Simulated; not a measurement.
# NS2Cl6Sb, PBE: a self-consistent calculation at fixed positions

Program: an electronic-structure code (development build), plane waves with its own PAW datasets. The cell is disordered. It was generated, and needn't be a real material.

## Input

Lengths are in Å, energies in eV and positions fractional. Keys for the starting density, mixing and convergence are left out.

```yaml
crystal:
  lattice:
    - [6.794979, -1.43797, 0.616536]
    - [-0.048386, 5.876941, 0.506633]
    - [-0.689672, 0.978575, 6.667541]
  atoms:
    - { symbol: "N", position: [0.311121, 0.052444, 0.382581] }
    - { symbol: S, position: [0.936406, 0.647799, 0.994991] }
    - { symbol: S, position: [0.646353, 0.94821, 0.044056] }
    - { symbol: Cl, position: [0.697443, 0.27936, 0.325259] }
    - { symbol: Cl, position: [0.079021, 0.169628, 0.050835] }
    - { symbol: Sb, position: [0.292025, 0.563541, 0.31947] }
    - { symbol: Cl, position: [0.434728, 0.303608, 0.781216] }
    - { symbol: Cl, position: [0.564886, 0.830014, 0.63764] }
    - { symbol: Cl, position: [0.001416, 0.121043, 0.623129] }
    - { symbol: Cl, position: [0.90481, 0.627031, 0.556361] }
kpoints:
  mp_grid: { grid: [3, 3, 3], shift: [0.5, 0.5, 0.0] }
magnetization:
  spin_polarized: false
scf:
  occupations: { method: fermi_dirac }
  lower_state_search: "off"
hamiltonian:
  pseudopotentials: { kind: paw }
  xc: pbe
basis:
  ecutwfc: 420
```

## Result

- Free energy: -15138.0883 eV per cell, -1513.8088 eV per atom (its zero depends on the PAW datasets)
- Energy extrapolated to zero smearing: -15137.8680 eV per cell
- Valence electrons: 74
- k-points at the start of the run: 14
- Spin: not polarised

Electrons near each atom are the smooth valence density's integral over a sphere (radii in Å: N 1.02, S 1.32, Cl 1.28, Sb 1.40). The spheres may overlap, only waves up to 11 Å⁻¹ are summed, and the values aren't ionic charges.

| Atom | Electrons |
|---|---|
| N 1 | 4.06 |
| S 2 | 4.69 |
| S 3 | 4.68 |
| Cl 4 | 5.90 |
| Cl 5 | 5.93 |
| Sb 6 | 12.46 |
| Cl 7 | 5.96 |
| Cl 8 | 5.93 |
| Cl 9 | 5.93 |
| Cl 10 | 5.94 |

Long-wave Fourier components of the smooth valence density, as its integral over the cell times exp(-iG·r), in electrons:

| h k l | d, Å | Re | Im |
|---|---|---|---|
| 1 0 0 | 6.823 | -0.18 | -4.60 |
| 0 0 1 | 6.594 | -8.86 | -6.23 |
| 0 1 0 | 5.624 | -2.75 | -2.41 |
| 0 1 1 | 4.854 | 4.47 | 4.19 |
| 1 -1 0 | 4.846 | 1.84 | 7.06 |
| 1 0 1 | 4.755 | -5.30 | 4.49 |
| 1 0 -1 | 4.729 | 11.8 | 1.84 |
| 1 -1 -1 | 4.317 | -2.33 | -9.44 |
| 1 1 0 | 3.965 | -2.68 | 4.58 |
| 0 1 -1 | 3.869 | 3.60 | -9.55 |
| 1 1 1 | 3.671 | 0.26 | -7.70 |
| 1 -1 1 | 3.592 | 8.81 | 8.15 |
| 2 0 0 | 3.412 | 0.58 | 4.35 |
| 0 0 2 | 3.297 | -0.78 | 1.25 |

This state isn't known to be the ground state.
